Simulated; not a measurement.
# Pr2Pt4, a composed functional: a self-consistent calculation at fixed positions

Program: an electronic-structure code (development build), plane waves with its own PAW datasets. The cell matches entry 1538203 of the Crystallography Open Database, at 1.039 times its volume per atom.

## Input

Lengths are in Å, energies in eV and positions fractional. Keys for the starting density, mixing and convergence are left out.

```yaml
crystal:
  lattice:
    - [0.0, 3.903699, 3.903699]
    - [3.903699, 0.0, 3.903699]
    - [3.903699, 3.903699, 0.0]
  atoms:
    - { symbol: Pr, position: [0.0, 0.0, 0.0] }
    - { symbol: Pr, position: [0.25, 0.25, 0.25] }
    - { symbol: Pt, position: [0.625, 0.625, 0.625] }
    - { symbol: Pt, position: [0.125, 0.625, 0.625] }
    - { symbol: Pt, position: [0.625, 0.625, 0.125] }
    - { symbol: Pt, position: [0.625, 0.125, 0.625] }
kpoints:
  mp_grid: { grid: [4, 4, 4], shift: [0.0, 0.0, 0.0] }
magnetization:
  spin_polarized: false
scf:
  occupations: { method: fermi_dirac }
  lower_state_search: "off"
hamiltonian:
  pseudopotentials: { kind: paw }
  xc:
    exchange: { pbe: { weight: 1.0, kappa: 0.497, mu: 0.2491 } }
    correlation: pbesol
basis:
  ecutwfc: 420
```

## Result

- Free energy: -64189.1614 eV per cell, -10698.1936 eV per atom (its zero depends on the PAW datasets)
- Energy extrapolated to zero smearing: -64188.7201 eV per cell
- Valence electrons: 98
- k-points at the start of the run: 8
- Spin: not polarised

Electrons near each atom are the smooth valence density's integral over a sphere (radii in Å: Pr 1.40, Pt 1.40). The spheres may overlap, only waves up to 11 Å⁻¹ are summed, and the values aren't ionic charges.

| Atom | Electrons |
|---|---|
| Pr 1 | 10.47 |
| Pr 2 | 10.47 |
| Pt 3 | 17.04 |
| Pt 4 | 17.04 |
| Pt 5 | 17.04 |
| Pt 6 | 17.04 |

Long-wave Fourier components of the smooth valence density, as its integral over the cell times exp(-iG·r), in electrons:

| h k l | d, Å | Re | Im |
|---|---|---|---|
| 0 0 1 | 4.508 | -11.6 | 11.6 |
| 0 1 0 | 4.508 | -11.6 | 11.6 |
| 1 0 0 | 4.508 | -11.6 | 11.6 |
| 1 1 1 | 4.508 | -11.6 | -11.6 |
| 0 1 -1 | 2.760 | 9.72 | 0.00 |
| 1 0 -1 | 2.760 | 9.72 | 0.00 |
| 1 1 2 | 2.760 | 9.72 | 0.00 |
| 1 2 1 | 2.760 | 9.72 | 0.00 |
| 1 -1 0 | 2.760 | 9.72 | 0.00 |
| 2 1 1 | 2.760 | 9.72 | 0.00 |
| 0 1 2 | 2.354 | 15.3 | 15.3 |
| 0 2 1 | 2.354 | 15.3 | 15.3 |
| 1 0 2 | 2.354 | 15.3 | 15.3 |
| 1 2 2 | 2.354 | 15.3 | -15.3 |

This state isn't known to be the ground state.
